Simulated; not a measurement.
# Ir2Li2Ga4, r2SCAN: a self-consistent calculation at fixed positions

Program: an electronic-structure code (development build), plane waves with its own PAW datasets. The cell is strained, with displaced atoms. It was generated, and needn't be a real material.

## Input

Lengths are in Å, energies in eV and positions fractional. Keys for the starting density, mixing and convergence are left out.

```yaml
crystal:
  lattice:
    - [-2.946909, 0.015736, 2.90574]
    - [3.043092, 0.107702, 3.001924]
    - [0.091965, 5.791347, 0.123438]
  atoms:
    - { symbol: Ir, position: [0.988875, 0.00606, 0.976868] }
    - { symbol: Ir, position: [0.517548, 0.469324, 0.507667] }
    - { symbol: Li, position: [0.000953, 0.999672, 0.507456] }
    - { symbol: Li, position: [0.457223, 0.522024, 0.993336] }
    - { symbol: Ga, position: [0.993791, 0.521246, 0.264782] }
    - { symbol: Ga, position: [0.493195, 0.986368, 0.771205] }
    - { symbol: Ga, position: [0.993314, 0.506907, 0.740367] }
    - { symbol: Ga, position: [0.52335, 0.015345, 0.231095] }
kpoints:
  mp_grid: { grid: [4, 4, 3], shift: [0.0, 0.5, 0.5] }
magnetization:
  spin_polarized: false
scf:
  occupations: { method: fermi_dirac }
  lower_state_search: "off"
hamiltonian:
  pseudopotentials: { kind: paw }
  xc: r2scan
basis:
  ecutwfc: 500
```

## Result

- Free energy: -39472.0558 eV per cell, -4934.0070 eV per atom (its zero depends on the PAW datasets)
- Energy extrapolated to zero smearing: -39472.0143 eV per cell
- Valence electrons: 92
- k-points at the start of the run: 24
- Spin: not polarised

Electrons near each atom are the smooth valence density's integral over a sphere (radii in Å: Ir 1.40, Li 1.40, Ga 1.40). The spheres may overlap, only waves up to 11 Å⁻¹ are summed, and the values aren't ionic charges.

| Atom | Electrons |
|---|---|
| Ir 1 | 16.46 |
| Ir 2 | 16.40 |
| Li 3 | 3.36 |
| Li 4 | 3.36 |
| Ga 5 | 12.40 |
| Ga 6 | 12.67 |
| Ga 7 | 12.59 |
| Ga 8 | 12.40 |

Long-wave Fourier components of the smooth valence density, as its integral over the cell times exp(-iG·r), in electrons:

| h k l | d, Å | Re | Im |
|---|---|---|---|
| 0 0 1 | 5.785 | 0.99 | 3.10 |
| 0 1 0 | 4.270 | 0.27 | -0.92 |
| 1 0 0 | 4.138 | 0.23 | 3.65 |
| 0 1 1 | 3.523 | 21.9 | 2.98 |
| 1 0 1 | 3.379 | 15.9 | 0.10 |
| 0 1 -1 | 3.354 | 22.5 | 0.87 |
| 1 0 -1 | 3.353 | 12.5 | -2.00 |
| 1 -1 0 | 2.993 | -13.0 | -2.67 |
| 1 1 0 | 2.951 | -12.2 | 3.27 |
| 0 0 2 | 2.893 | -12.3 | 2.67 |
| 1 -1 -1 | 2.692 | -0.01 | 2.91 |
| 1 1 1 | 2.674 | 2.96 | 1.49 |
| 1 -1 1 | 2.626 | -1.41 | 6.21 |
| 1 1 -1 | 2.586 | -4.61 | -1.70 |

This state isn't known to be the ground state.
